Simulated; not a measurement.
# B2P2, r2SCAN: a self-consistent calculation at fixed positions

Program: an electronic-structure code (development build), plane waves with its own PAW datasets. The cell is strained, with displaced atoms. It was generated, and needn't be a real material.

## Input

Lengths are in Å, energies in eV and positions fractional. Keys for the starting density, mixing and convergence are left out.

```yaml
crystal:
  lattice:
    - [-2.191284, -0.024472, 2.145811]
    - [2.33498, -0.055092, 2.289508]
    - [-0.03062, 4.503781, -0.079564]
  atoms:
    - { symbol: B, position: [0.980885, 0.008844, 0.006067] }
    - { symbol: B, position: [0.491985, 0.482931, 0.499966] }
    - { symbol: P, position: [0.990989, 0.500745, 0.24813] }
    - { symbol: P, position: [0.490324, 0.988162, 0.743709] }
kpoints:
  mp_grid: { grid: [6, 6, 4], shift: [0.0, 0.0, 0.0] }
magnetization:
  spin_polarized: false
scf:
  occupations: { method: cold, width: 0.2858 }
  lower_state_search: "off"
hamiltonian:
  pseudopotentials: { kind: paw }
  xc: r2scan
basis:
  ecutwfc: 500
```

## Result

- Free energy: -1833.1079 eV per cell, -458.2770 eV per atom (its zero depends on the PAW datasets)
- Energy extrapolated to zero smearing: -1833.1083 eV per cell
- Valence electrons: 16
- k-points at the start of the run: 76
- Spin: not polarised

Electrons near each atom are the smooth valence density's integral over a sphere (radii in Å: B 1.15, P 1.39). The spheres may overlap, only waves up to 11 Å⁻¹ are summed, and the values aren't ionic charges.

| Atom | Electrons |
|---|---|
| B 1 | 3.38 |
| B 2 | 3.42 |
| P 3 | 5.34 |
| P 4 | 5.28 |

Long-wave Fourier components of the smooth valence density, as its integral over the cell times exp(-iG·r), in electrons:

| h k l | d, Å | Re | Im |
|---|---|---|---|
| 0 0 1 | 4.501 | -0.09 | -0.08 |
| 0 1 0 | 3.268 | 0.00 | -0.11 |
| 1 0 0 | 3.066 | -0.01 | 0.10 |
| 0 1 -1 | 2.689 | 2.58 | -2.68 |
| 0 1 1 | 2.602 | 2.22 | 2.53 |
| 1 0 -1 | 2.553 | 2.18 | 2.58 |
| 1 0 1 | 2.515 | 2.38 | -2.07 |
| 1 -1 0 | 2.260 | 0.10 | 0.10 |
| 0 0 2 | 2.251 | 0.13 | -0.06 |
| 1 1 0 | 2.213 | 0.15 | 0.03 |
| 1 -1 1 | 2.029 | -0.03 | 0.11 |
| 1 1 -1 | 2.014 | -0.01 | -0.03 |
| 1 -1 -1 | 2.010 | 0.01 | 0.15 |
| 1 1 1 | 1.959 | 0.02 | -0.06 |

This state isn't known to be the ground state.
